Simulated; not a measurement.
# Br2Fe2O2, a composed functional +U: a self-consistent calculation at fixed positions

Program: an electronic-structure code (development build), plane waves with its own PAW datasets. The cell is a known structure type with other elements put in, at an estimated volume. It was generated, and needn't be a real material.

## Input

Lengths are in Å, energies in eV and positions fractional. Keys for the starting density, mixing and convergence are left out.

```yaml
crystal:
  lattice:
    - [3.42845226, 0.0, 0.0]
    - [0.0, 3.42845226, 0.0]
    - [0.0, 0.0, 7.86723453]
  atoms:
    - { symbol: Br, position: [0.25, 0.25, 0.649] }
    - { symbol: Br, position: [0.75, 0.75, 0.351] }
    - { symbol: Fe, position: [0.25, 0.25, 0.206] }
    - { symbol: Fe, position: [0.75, 0.75, 0.794] }
    - { symbol: O, position: [0.75, 0.25, 0.0] }
    - { symbol: O, position: [0.25, 0.75, 0.0] }
kpoints:
  mp_grid: { grid: [5, 5, 3], shift: [0.5, 0.5, 0.5] }
magnetization:
  spin_polarized: false
scf:
  occupations: { method: fermi_dirac }
  lower_state_search: "off"
hamiltonian:
  pseudopotentials: { kind: paw }
  xc: { exchange: r2scan, correlation: pbesol }
  hubbard:
    projectors: atomic
    sites:
      - { species: Fe, l: d, u_eff: 1.95 }
      - { species: O, l: p, u_eff: 3.84 }
basis:
  ecutwfc: 500
```

## Result

- Free energy: -15702.4041 eV per cell, -2617.0674 eV per atom (its zero depends on the PAW datasets)
- Energy extrapolated to zero smearing: -15702.2897 eV per cell
- Valence electrons: 58
- k-points at the start of the run: 12
- Spin: not polarised

Electrons near each atom are the smooth valence density's integral over a sphere (radii in Å: Br 1.40, Fe 1.40, O 0.95). The spheres may overlap, only waves up to 11 Å⁻¹ are summed, and the values aren't ionic charges.

| Atom | Electrons |
|---|---|
| Br 1 | 6.17 |
| Br 2 | 6.17 |
| Fe 3 | 14.96 |
| Fe 4 | 14.96 |
| O 5 | 5.41 |
| O 6 | 5.41 |

Eigenvalues of the Hubbard occupation matrices (for one spin):

- Fe 3 3d: 0.34 0.34 0.77 0.93 0.99
- Fe 4 3d: 0.34 0.34 0.77 0.93 0.99
- O 5 2p: 0.82 0.82 0.88
- O 6 2p: 0.82 0.82 0.88

Long-wave Fourier components of the smooth valence density, as its integral over the cell times exp(-iG·r), in electrons:

| h k l | d, Å | Re | Im |
|---|---|---|---|
| 0 0 1 | 7.867 | 12.6 | 0.00 |
| 0 0 2 | 3.934 | -14.0 | 0.00 |
| 0 1 1 | 3.143 | -17.3 | 0.00 |
| 0 1 -1 | 3.143 | 17.3 | 0.00 |
| 1 0 1 | 3.143 | -17.3 | 0.00 |
| 1 0 -1 | 3.143 | 17.3 | 0.00 |
| 0 0 3 | 2.622 | -3.61 | 0.00 |
| 0 1 2 | 2.585 | -14.8 | 0.00 |
| 0 1 -2 | 2.585 | 14.8 | 0.00 |
| 1 0 2 | 2.585 | -14.8 | 0.00 |
| 1 0 -2 | 2.585 | 14.8 | 0.00 |
| 1 1 0 | 2.424 | -15.7 | 0.00 |
| 1 -1 0 | 2.424 | 15.7 | 0.00 |
| 1 1 1 | 2.317 | 3.68 | 0.00 |

A later search on this cell and these settings reached a state 196 meV per atom lower, so the state above isn't the ground state.
